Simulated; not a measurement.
# HgC4F6, a composed functional: a self-consistent calculation at fixed positions

Program: an electronic-structure code (development build), plane waves with its own PAW datasets. The cell is strained, with displaced atoms. It was generated, and needn't be a real material.

## Input

Lengths are in Å, energies in eV and positions fractional. Keys for the starting density, mixing and convergence are left out.

```yaml
crystal:
  lattice:
    - [5.220129, 0.073429, 0.001194]
    - [-1.700457, 5.571714, -0.026147]
    - [-2.261441, -2.444877, 5.704062]
  atoms:
    - { symbol: Hg, position: [0.014267, 0.999012, 0.002855] }
    - { symbol: C, position: [0.202041, 0.12973, 0.810905] }
    - { symbol: C, position: [0.789316, 0.872695, 0.183] }
    - { symbol: F, position: [0.387203, 0.018847, 0.741406] }
    - { symbol: F, position: [0.605162, 0.984743, 0.245979] }
    - { symbol: C, position: [0.180513, 0.326318, 0.737204] }
    - { symbol: C, position: [0.807622, 0.672233, 0.257737] }
    - { symbol: F, position: [0.325928, 0.412561, 0.608077] }
    - { symbol: F, position: [0.663747, 0.577842, 0.368292] }
    - { symbol: F, position: [0.028906, 0.461023, 0.783753] }
    - { symbol: F, position: [0.974755, 0.540419, 0.21315] }
kpoints:
  mp_grid: { grid: [4, 4, 3], shift: [0.0, 0.0, 0.0] }
magnetization:
  spin_polarized: false
scf:
  occupations: { method: fermi_dirac }
  lower_state_search: "off"
hamiltonian:
  pseudopotentials: { kind: paw }
  xc: { exchange: rpw86, correlation: pbe }
basis:
  ecutwfc: 420
```

## Result

- Free energy: -19795.5879 eV per cell, -1799.5989 eV per atom (its zero depends on the PAW datasets)
- Energy extrapolated to zero smearing: -19795.5879 eV per cell
- Valence electrons: 78
- k-points at the start of the run: 26
- Spin: not polarised

Electrons near each atom are the smooth valence density's integral over a sphere (radii in Å: Hg 1.40, C 1.06, F 0.96). The spheres may overlap, only waves up to 11 Å⁻¹ are summed, and the values aren't ionic charges.

| Atom | Electrons |
|---|---|
| Hg 1 | 18.76 |
| C 2 | 4.47 |
| C 3 | 4.45 |
| F 4 | 6.74 |
| F 5 | 6.75 |
| C 6 | 5.08 |
| C 7 | 5.15 |
| F 8 | 6.74 |
| F 9 | 6.83 |
| F 10 | 6.85 |
| F 11 | 6.80 |

Long-wave Fourier components of the smooth valence density, as its integral over the cell times exp(-iG·r), in electrons:

| h k l | d, Å | Re | Im |
|---|---|---|---|
| 0 0 1 | 5.693 | 12.6 | -0.94 |
| 0 1 0 | 5.143 | 7.61 | -0.37 |
| 0 1 -1 | 4.894 | 5.05 | 0.51 |
| 1 0 -1 | 4.696 | -4.51 | -0.99 |
| 1 0 0 | 4.473 | 16.1 | -1.87 |
| 1 -1 0 | 4.366 | 15.3 | -1.40 |
| 1 -1 -1 | 3.658 | 8.51 | -0.86 |
| 1 1 -1 | 3.305 | 7.38 | -0.73 |
| 1 -1 1 | 3.299 | 3.94 | -1.72 |
| 0 1 1 | 3.235 | 33.9 | 1.15 |
| 1 0 -2 | 3.125 | 14.6 | -1.88 |
| 0 1 -2 | 3.051 | 12.7 | 0.86 |
| 1 0 1 | 2.932 | 41.0 | 0.57 |
| 1 1 -2 | 2.866 | 22.1 | -0.52 |

This state isn't known to be the ground state.
